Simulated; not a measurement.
# PbO3ZrMg2Cl4, PBE: a self-consistent calculation at fixed positions

Program: an electronic-structure code (development build), plane waves with its own PAW datasets. The cell is a stack of two films. It was generated, and needn't be a real material.

## Input

Lengths are in Å, energies in eV and positions fractional. Keys for the starting density, mixing and convergence are left out.

```yaml
crystal:
  lattice:
    - [6.105701, -0.067068, 0.026788]
    - [-0.481006, -3.772476, 0.007472]
    - [0.044236, -0.025625, 10.196292]
  atoms:
    - { symbol: Pb, position: [0.872352, 0.044115, 0.252211] }
    - { symbol: O, position: [0.414336, 0.11566, 0.240226] }
    - { symbol: O, position: [0.696922, 0.599873, 0.080359] }
    - { symbol: O, position: [0.190521, 0.558467, 0.09186] }
    - { symbol: Zr, position: [0.40491, 0.604355, 0.226897] }
    - { symbol: Mg, position: [0.318629, 0.583769, 0.521134] }
    - { symbol: Mg, position: [0.257274, 0.964893, 0.815943] }
    - { symbol: Cl, position: [0.121401, 0.93322, 0.58858] }
    - { symbol: Cl, position: [0.990963, 0.381464, 0.868909] }
    - { symbol: Cl, position: [0.656312, 0.184733, 0.429057] }
    - { symbol: Cl, position: [0.53503, 0.675098, 0.73531] }
kpoints:
  mp_grid: { grid: [3, 5, 2], shift: [0.0, 0.0, 0.0] }
magnetization:
  spin_polarized: false
scf:
  occupations: { method: fermi_dirac }
  lower_state_search: "off"
hamiltonian:
  pseudopotentials: { kind: paw }
  xc: pbe
basis:
  ecutwfc: 420
```

## Result

- Free energy: -25962.8296 eV per cell, -2360.2572 eV per atom (its zero depends on the PAW datasets)
- Energy extrapolated to zero smearing: -25962.7942 eV per cell
- Valence electrons: 92
- k-points at the start of the run: 16
- Spin: not polarised

Electrons near each atom are the smooth valence density's integral over a sphere (radii in Å: Pb 1.40, O 0.95, Zr 1.40, Mg 1.40, Cl 1.28). The spheres may overlap, only waves up to 11 Å⁻¹ are summed, and the values aren't ionic charges.

| Atom | Electrons |
|---|---|
| Pb 1 | 11.94 |
| O 2 | 5.87 |
| O 3 | 5.36 |
| O 4 | 5.56 |
| Zr 5 | 10.94 |
| Mg 6 | 9.25 |
| Mg 7 | 8.94 |
| Cl 8 | 6.38 |
| Cl 9 | 6.19 |
| Cl 10 | 6.36 |
| Cl 11 | 6.25 |

Long-wave Fourier components of the smooth valence density, as its integral over the cell times exp(-iG·r), in electrons:

| h k l | d, Å | Re | Im |
|---|---|---|---|
| 0 0 1 | 10.196 | -1.13 | -13.9 |
| 1 0 0 | 6.065 | -7.45 | -14.1 |
| 1 0 1 | 5.234 | 16.7 | 8.36 |
| 1 0 -1 | 5.191 | -5.13 | -3.13 |
| 0 0 2 | 5.098 | -17.3 | -5.03 |
| 1 0 2 | 3.920 | 0.65 | 2.64 |
| 1 0 -2 | 3.885 | 9.16 | -4.16 |
| 0 1 0 | 3.777 | -0.68 | 7.59 |
| 0 1 1 | 3.548 | -11.1 | 1.78 |
| 0 1 -1 | 3.537 | -0.15 | 0.39 |
| 0 0 3 | 3.399 | -20.4 | 8.75 |
| 1 -1 0 | 3.387 | -0.55 | 11.4 |
| 1 -1 1 | 3.215 | 12.0 | -7.44 |
| 1 -1 -1 | 3.213 | -10.3 | 0.04 |

This state isn't known to be the ground state.
